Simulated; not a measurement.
# W4Se8, a composed functional: a self-consistent calculation at fixed positions

Program: an electronic-structure code (development build), plane waves with its own PAW datasets. The cell is a crystal's, with a point defect. It was generated, and needn't be a real material.

## Input

Lengths are in Å, energies in eV and positions fractional. Keys for the starting density, mixing and convergence are left out.

```yaml
crystal:
  lattice:
    - [4.869527, 2.793147, 0.025307]
    - [-1.607602, 2.766173, -0.043209]
    - [3.373844, -0.10543, 12.910969]
  atoms:
    - { symbol: W, position: [0.038922, 0.623714, 0.251155] }
    - { symbol: W, position: [0.542807, 0.123987, 0.248789] }
    - { symbol: W, position: [0.454995, 0.886132, 0.757539] }
    - { symbol: Se, position: [0.967422, 0.384016, 0.753025] }
    - { symbol: Se, position: [0.344471, 0.285585, 0.622674] }
    - { symbol: Se, position: [0.851145, 0.815769, 0.62733] }
    - { symbol: Se, position: [0.277089, 0.033273, 0.126265] }
    - { symbol: Se, position: [0.768666, 0.575667, 0.124021] }
    - { symbol: Se, position: [0.225856, 0.458465, 0.885727] }
    - { symbol: Se, position: [0.722941, 0.945052, 0.879573] }
    - { symbol: W, position: [0.146293, 0.225588, 0.383564] }
    - { symbol: Se, position: [0.623822, 0.670446, 0.371852] }
kpoints:
  mp_grid: { grid: [4, 6, 2], shift: [0.5, 0.0, 0.5] }
magnetization:
  spin_polarized: false
scf:
  occupations: { method: gaussian, width: 0.0997 }
  lower_state_search: "off"
hamiltonian:
  pseudopotentials: { kind: paw }
  xc:
    exchange: { pbe: { weight: 1.0, kappa: 0.887, mu: 0.2735 } }
    correlation: pbe
basis:
  ecutwfc: 420
```

## Result

- Free energy: -85834.8753 eV per cell, -7152.9063 eV per atom (its zero depends on the PAW datasets)
- Energy extrapolated to zero smearing: -85834.8603 eV per cell
- Valence electrons: 184
- k-points at the start of the run: 24
- Spin: not polarised

Electrons near each atom are the smooth valence density's integral over a sphere (radii in Å: W 1.40, Se 1.40). The spheres may overlap, only waves up to 11 Å⁻¹ are summed, and the values aren't ionic charges.

| Atom | Electrons |
|---|---|
| W 1 | 12.85 |
| W 2 | 13.00 |
| W 3 | 12.70 |
| Se 4 | 15.33 |
| Se 5 | 15.21 |
| Se 6 | 15.21 |
| Se 7 | 15.40 |
| Se 8 | 15.41 |
| Se 9 | 15.26 |
| Se 10 | 15.25 |
| W 11 | 12.52 |
| Se 12 | 15.48 |

Long-wave Fourier components of the smooth valence density, as its integral over the cell times exp(-iG·r), in electrons:

| h k l | d, Å | Re | Im |
|---|---|---|---|
| 0 0 1 | 12.873 | 3.23 | 2.84 |
| 0 0 2 | 6.436 | -46.9 | -1.10 |
| 1 0 1 | 5.495 | 1.77 | 6.20 |
| 1 0 0 | 5.474 | -0.83 | 0.51 |
| 1 0 2 | 4.717 | -3.33 | -5.84 |
| 1 0 -1 | 4.679 | -0.40 | -6.28 |
| 0 0 3 | 4.291 | -1.96 | 1.52 |
| 1 0 3 | 3.811 | 1.10 | 0.21 |
| 1 0 -2 | 3.778 | -1.30 | 1.12 |
| 0 0 4 | 3.218 | -51.9 | 2.45 |
| 0 1 -1 | 3.184 | -3.95 | 0.66 |
| 0 1 0 | 3.164 | -3.84 | 2.98 |
| 1 0 4 | 3.089 | 9.88 | 0.94 |
| 1 0 -3 | 3.064 | -3.15 | 3.46 |

This state isn't known to be the ground state.
